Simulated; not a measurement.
# Er3Ge2NiAl3, PBE +U: a self-consistent calculation at fixed positions

Program: an electronic-structure code (development build), plane waves with its own PAW datasets. The cell is strained, with displaced atoms. It was generated, and needn't be a real material.

## Input

Lengths are in Å, energies in eV and positions fractional. Keys for the starting density, mixing and convergence are left out.

```yaml
crystal:
  lattice:
    - [6.822699, 0.050025, 0.026584]
    - [-3.368027, 5.798873, -0.034933]
    - [0.016131, -0.015163, 4.10873]
  atoms:
    - { symbol: Er, position: [0.017277, 0.405809, 0.451759] }
    - { symbol: Er, position: [0.40751, 0.032125, 0.474411] }
    - { symbol: Er, position: [0.560012, 0.611714, 0.539135] }
    - { symbol: Ge, position: [0.646134, 0.341659, 0.991227] }
    - { symbol: Ge, position: [0.323247, 0.657777, 0.015667] }
    - { symbol: Ni, position: [0.012833, 0.969683, 0.491879] }
    - { symbol: Al, position: [0.772812, 0.989675, 0.980556] }
    - { symbol: Al, position: [0.243359, 0.238119, 0.896372] }
    - { symbol: Al, position: [0.995014, 0.785083, 0.967188] }
kpoints:
  mp_grid: { grid: [3, 3, 5], shift: [0.5, 0.0, 0.0] }
magnetization:
  spin_polarized: false
scf:
  occupations: { method: cold, width: 0.047 }
hamiltonian:
  pseudopotentials: { kind: paw }
  xc: pbe
  hubbard:
    projectors: all-electron-ortho-atomic
    sites:
      - { species: Er, l: f, u_eff: 2.54 }
      - { species: Ni, l: d, u_eff: 2.8 }
basis:
  ecutwfc: 420
```

## Result

- Free energy: -52298.0201 eV per cell, -5810.8911 eV per atom (its zero depends on the PAW datasets)
- Energy extrapolated to zero smearing: -52298.0199 eV per cell
- Valence electrons: 121
- k-points at the start of the run: 23
- Spin: not polarised

Electrons near each atom are the smooth valence density's integral over a sphere (radii in Å: Er 1.40, Ge 1.40, Ni 1.38, Al 1.40). The spheres may overlap, only waves up to 11 Å⁻¹ are summed, and the values aren't ionic charges.

| Atom | Electrons |
|---|---|
| Er 1 | 20.18 |
| Er 2 | 20.26 |
| Er 3 | 20.28 |
| Ge 4 | 13.17 |
| Ge 5 | 13.28 |
| Ni 6 | 18.02 |
| Al 7 | 2.18 |
| Al 8 | 2.43 |
| Al 9 | 2.36 |

Eigenvalues of the Hubbard occupation matrices (for one spin):

- Er 1 4f: 0.01 0.94 0.96 0.98 0.98 0.99 0.99
- Er 2 4f: 0.01 0.94 0.96 0.96 0.98 0.99 0.99
- Er 3 4f: 0.01 0.93 0.97 0.97 0.98 0.99 0.99
- Ni 6 3d: 0.85 0.87 0.91 0.92 0.93

Long-wave Fourier components of the smooth valence density, as its integral over the cell times exp(-iG·r), in electrons:

| h k l | d, Å | Re | Im |
|---|---|---|---|
| 1 0 0 | 5.925 | -9.14 | -8.21 |
| 1 -1 0 | 5.849 | -1.69 | -0.55 |
| 0 1 0 | 5.823 | -6.59 | 1.06 |
| 0 0 1 | 4.109 | -39.7 | -3.75 |
| 2 -1 0 | 3.411 | 10.1 | 25.2 |
| 1 1 0 | 3.396 | 13.5 | -21.8 |
| 1 0 1 | 3.381 | -16.5 | -1.69 |
| 1 -1 1 | 3.379 | -12.3 | 8.67 |
| 1 0 -1 | 3.371 | -7.83 | 11.4 |
| 0 1 -1 | 3.369 | -11.8 | 0.82 |
| 1 -2 0 | 3.353 | 20.6 | -44.7 |
| 1 -1 -1 | 3.345 | -14.9 | -9.71 |
| 0 1 1 | 3.345 | -19.3 | -2.72 |
| 2 0 0 | 2.962 | 34.9 | -3.42 |

This state isn't known to be the ground state.
